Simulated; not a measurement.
# NiHg, PBE: a self-consistent calculation at fixed positions

Program: an electronic-structure code (development build), plane waves with its own PAW datasets. The cell is a crystal's, with a point defect. It was generated, and needn't be a real material.

## Input

Lengths are in Å, energies in eV and positions fractional. Keys for the starting density, mixing and convergence are left out.

```yaml
crystal:
  lattice:
    - [4.540623, -0.029736, 0.102046]
    - [-0.029736, 4.496909, 0.123566]
    - [0.067224, 0.0814, 2.923213]
  atoms:
    - { symbol: Ni, position: [0.046322, 0.95787, 0.121716] }
    - { symbol: Hg, position: [0.493784, 0.012215, 0.51256] }
kpoints:
  mp_grid: { grid: [4, 4, 6], shift: [0.0, 0.5, 0.0] }
magnetization:
  spin_polarized: false
scf:
  occupations: { method: fermi_dirac }
  lower_state_search: "off"
hamiltonian:
  pseudopotentials: { kind: paw }
  xc: pbe
basis:
  ecutwfc: 420
```

## Result

- Free energy: -19651.3065 eV per cell, -9825.6533 eV per atom (its zero depends on the PAW datasets)
- Energy extrapolated to zero smearing: -19651.2434 eV per cell
- Valence electrons: 38
- k-points at the start of the run: 48
- Spin: not polarised

Electrons near each atom are the smooth valence density's integral over a sphere (radii in Å: Ni 1.38, Hg 1.40). The spheres may overlap, only waves up to 11 Å⁻¹ are summed, and the values aren't ionic charges.

| Atom | Electrons |
|---|---|
| Ni 1 | 17.29 |
| Hg 2 | 18.64 |

Long-wave Fourier components of the smooth valence density, as its integral over the cell times exp(-iG·r), in electrons:

| h k l | d, Å | Re | Im |
|---|---|---|---|
| 1 0 0 | 4.537 | -0.89 | -5.17 |
| 0 1 0 | 4.491 | 31.1 | 2.86 |
| 1 -1 0 | 3.216 | -1.19 | -8.92 |
| 1 1 0 | 3.168 | 0.90 | 0.05 |
| 0 0 1 | 2.918 | -2.50 | -8.31 |
| 0 1 1 | 2.511 | 0.44 | -4.34 |
| 1 0 1 | 2.507 | 16.5 | -11.1 |
| 1 0 -1 | 2.404 | 20.6 | 6.64 |
| 0 1 -1 | 2.387 | -3.74 | 10.2 |
| 2 0 0 | 2.268 | 18.9 | -5.64 |
| 0 2 0 | 2.246 | 19.1 | 4.41 |
| 1 1 1 | 2.227 | 17.0 | -9.19 |
| 1 -1 -1 | 2.169 | 19.6 | 4.01 |
| 1 -1 1 | 2.153 | 11.4 | -10.5 |

This state isn't known to be the ground state.
